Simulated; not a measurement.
# Hg3Sr3O5, PBE with spin-orbit coupling: a self-consistent calculation at fixed positions

Program: an electronic-structure code (development build), plane waves with its own PAW datasets. The cell is a crystal's, with a point defect. It was generated, and needn't be a real material.

## Input

Lengths are in Å, energies in eV and positions fractional. Keys for the starting density, mixing and convergence are left out.

```yaml
crystal:
  lattice:
    - [3.919013, 0.047876, -0.013139]
    - [-1.918044, 3.42729, -0.020675]
    - [-0.065098, -0.15586, 19.931132]
  atoms:
    - { symbol: Hg, position: [0.394236, 0.997514, 0.667143] }
    - { symbol: Hg, position: [0.986334, 0.373545, 0.332843] }
    - { symbol: Hg, position: [0.62967, 0.628945, 0.001478] }
    - { symbol: Sr, position: [0.386526, 0.001965, 0.166204] }
    - { symbol: Sr, position: [0.981125, 0.366998, 0.831705] }
    - { symbol: Sr, position: [0.615258, 0.626219, 0.503234] }
    - { symbol: O, position: [0.631741, 0.634922, 0.102013] }
    - { symbol: O, position: [0.365898, 0.010993, 0.76784] }
    - { symbol: O, position: [0.994634, 0.365707, 0.437135] }
    - { symbol: O, position: [0.629471, 0.643929, 0.898187] }
    - { symbol: O, position: [0.348862, 0.995534, 0.563331] }
kpoints:
  mp_grid: { grid: [5, 5, 1], shift: [0.0, 0.5, 0.0] }
magnetization:
  noncollinear: true
  spin_orbit: true
scf:
  occupations: { method: fermi_dirac }
hamiltonian:
  pseudopotentials: { kind: paw_fr }
  xc: pbe
basis:
  ecutwfc: 420
```

## Result

- Free energy: -55037.9735 eV per cell, -5003.4521 eV per atom (its zero depends on the PAW datasets)
- Energy extrapolated to zero smearing: -55037.9477 eV per cell
- Valence electrons: 120
- k-points at the start of the run: 13
- Spin: spinor wavefunctions, with every site's spin moment under 0.01 μB

Electrons near each atom are the smooth valence density's integral over a sphere (radii in Å: Hg 1.40, Sr 1.40, O 0.95). The spheres may overlap, only waves up to 11 Å⁻¹ are summed, and the values aren't ionic charges.

| Atom | Electrons |
|---|---|
| Hg 1 | 18.67 |
| Hg 2 | 18.53 |
| Hg 3 | 18.69 |
| Sr 4 | 8.00 |
| Sr 5 | 8.04 |
| Sr 6 | 8.07 |
| O 7 | 5.61 |
| O 8 | 5.60 |
| O 9 | 5.56 |
| O 10 | 5.56 |
| O 11 | 5.57 |

Long-wave Fourier components of the smooth valence density, as its integral over the cell times exp(-iG·r), in electrons:

| h k l | d, Å | Re | Im |
|---|---|---|---|
| 0 0 1 | 19.929 | -0.82 | 6.02 |
| 0 0 2 | 9.964 | 5.59 | 0.64 |
| 0 0 3 | 6.643 | 19.1 | -5.66 |
| 0 0 4 | 4.982 | -3.78 | -3.99 |
| 0 0 5 | 3.986 | -3.94 | 4.41 |
| 0 1 0 | 3.450 | -7.30 | 3.70 |
| 1 0 0 | 3.443 | -17.1 | 3.13 |
| 0 1 -1 | 3.409 | -6.20 | -2.62 |
| 1 0 -1 | 3.400 | -23.9 | 36.7 |
| 0 1 1 | 3.391 | -19.2 | 38.6 |
| 1 0 1 | 3.385 | -3.74 | -2.06 |
| 1 -1 0 | 3.372 | -9.87 | -2.61 |
| 1 -1 1 | 3.326 | 43.0 | -3.73 |
| 1 -1 -1 | 3.324 | 12.7 | 2.77 |

This state isn't known to be the ground state.
